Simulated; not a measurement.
# Cs2, r2SCAN: a self-consistent calculation at fixed positions

Program: an electronic-structure code (development build), plane waves with its own PAW datasets. The system is an isolated atom, molecule or cluster in a periodic box.

## Input

Lengths are in Å, energies in eV and positions fractional. Keys for the starting density, mixing and convergence are left out.

```yaml
crystal:
  lattice:
    - [12.098092, 0.0, 0.0]
    - [0.0, 13.916965, 0.0]
    - [0.0, 0.0, 11.914939]
  atoms:
    - { symbol: Cs, position: [0.496502, 0.009106, 0.511933] }
    - { symbol: Cs, position: [0.566315, 0.345064, 0.415433] }
kpoints:
  mp_grid: { grid: [1, 1, 1], shift: [0.0, 0.0, 0.0] }
magnetization:
  spin_polarized: false
scf:
  occupations: { method: cold, width: 0.2689 }
  lower_state_search: "off"
hamiltonian:
  pseudopotentials: { kind: paw }
  xc: r2scan
basis:
  ecutwfc: 500
```

## Result

- Free energy: -11370.8798 eV per cell, -5685.4399 eV per atom (its zero depends on the PAW datasets)
- Energy extrapolated to zero smearing: -11370.8798 eV per cell
- Valence electrons: 18
- k-points at the start of the run: 1
- Spin: not polarised

Electrons near each atom are the smooth valence density's integral over a sphere (radii in Å: Cs 1.40). The spheres may overlap, only waves up to 11 Å⁻¹ are summed, and the values aren't ionic charges.

| Atom | Electrons |
|---|---|
| Cs 1 | 6.65 |
| Cs 2 | 6.65 |

Long-wave Fourier components of the smooth valence density, as its integral over the cell times exp(-iG·r), in electrons:

| h k l | d, Å | Re | Im |
|---|---|---|---|
| 0 1 0 | 13.917 | 3.72 | -7.55 |
| 1 0 0 | 12.098 | -15.7 | 3.13 |
| 0 0 1 | 11.915 | -15.2 | -3.52 |
| 1 1 0 | 9.130 | -1.20 | 4.51 |
| 1 -1 0 | 9.130 | -6.27 | -8.16 |
| 0 1 1 | 9.051 | -7.07 | 8.62 |
| 0 1 -1 | 9.051 | -0.79 | 3.36 |
| 1 0 1 | 8.489 | 14.9 | 0.46 |
| 1 0 -1 | 8.489 | 11.9 | -5.37 |
| 1 1 1 | 7.247 | 3.76 | -7.07 |
| 1 1 -1 | 7.247 | 0.00 | -0.11 |
| 1 -1 1 | 7.247 | 2.48 | 5.45 |
| 1 -1 -1 | 7.247 | 9.38 | 7.70 |
| 0 2 0 | 6.958 | 4.08 | 5.32 |

This state isn't known to be the ground state.
